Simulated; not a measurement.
# Pr2Ti2S2O5, PBE: a self-consistent calculation at fixed positions

Program: an electronic-structure code (development build), plane waves with its own PAW datasets. The cell is strained, with displaced atoms. It was generated, and needn't be a real material.

## Input

Lengths are in Å, energies in eV and positions fractional. Keys for the starting density, mixing and convergence are left out.

```yaml
crystal:
  lattice:
    - [0.061541, 3.928763, -0.04664]
    - [3.867935, 0.061541, -0.105586]
    - [2.278906, 2.133929, -11.974204]
  atoms:
    - { symbol: Pr, position: [0.352922, 0.369851, 0.327233] }
    - { symbol: Pr, position: [0.640329, 0.651866, 0.672636] }
    - { symbol: Ti, position: [0.064582, 0.045568, 0.835573] }
    - { symbol: Ti, position: [0.908654, 0.936654, 0.164409] }
    - { symbol: S, position: [0.214277, 0.208831, 0.594598] }
    - { symbol: S, position: [0.817564, 0.796165, 0.411055] }
    - { symbol: O, position: [0.595613, 0.103352, 0.815964] }
    - { symbol: O, position: [0.113616, 0.563272, 0.807285] }
    - { symbol: O, position: [0.385698, 0.921293, 0.18485] }
    - { symbol: O, position: [0.918342, 0.391856, 0.18663] }
    - { symbol: O, position: [0.022947, 0.993902, 0.998816] }
kpoints:
  mp_grid: { grid: [5, 5, 2], shift: [0.0, 0.0, 0.0] }
magnetization:
  spin_polarized: false
scf:
  occupations: { method: fermi_dirac }
  lower_state_search: "off"
hamiltonian:
  pseudopotentials: { kind: paw }
  xc: pbe
basis:
  ecutwfc: 420
```

## Result

- Free energy: -23526.3350 eV per cell, -2138.7577 eV per atom (its zero depends on the PAW datasets)
- Energy extrapolated to zero smearing: -23525.8515 eV per cell
- Valence electrons: 92
- k-points at the start of the run: 26
- Spin: not polarised

Electrons near each atom are the smooth valence density's integral over a sphere (radii in Å: Pr 1.40, Ti 1.40, S 1.32, O 0.95). The spheres may overlap, only waves up to 11 Å⁻¹ are summed, and the values aren't ionic charges.

| Atom | Electrons |
|---|---|
| Pr 1 | 10.38 |
| Pr 2 | 10.41 |
| Ti 3 | 11.60 |
| Ti 4 | 11.69 |
| S 5 | 5.39 |
| S 6 | 5.37 |
| O 7 | 5.69 |
| O 8 | 5.72 |
| O 9 | 5.69 |
| O 10 | 5.72 |
| O 11 | 5.57 |

Long-wave Fourier components of the smooth valence density, as its integral over the cell times exp(-iG·r), in electrons:

| h k l | d, Å | Re | Im |
|---|---|---|---|
| 0 0 1 | 11.883 | 5.91 | 0.28 |
| 0 0 2 | 5.941 | -27.0 | -0.36 |
| 0 0 3 | 3.961 | -14.3 | -0.40 |
| 1 0 1 | 3.888 | 14.8 | -1.04 |
| 1 0 0 | 3.860 | 13.2 | -1.25 |
| 0 1 1 | 3.845 | 14.9 | -0.71 |
| 0 1 0 | 3.781 | 13.3 | -0.22 |
| 1 0 2 | 3.550 | 12.3 | 0.51 |
| 0 1 2 | 3.547 | 11.7 | 0.08 |
| 1 0 -1 | 3.487 | 13.7 | 0.45 |
| 0 1 -1 | 3.401 | 15.7 | -0.29 |
| 0 1 3 | 3.079 | -9.57 | 2.13 |
| 1 0 3 | 3.061 | -8.96 | -1.80 |
| 1 0 -2 | 2.995 | -5.46 | -0.35 |

This state isn't known to be the ground state.
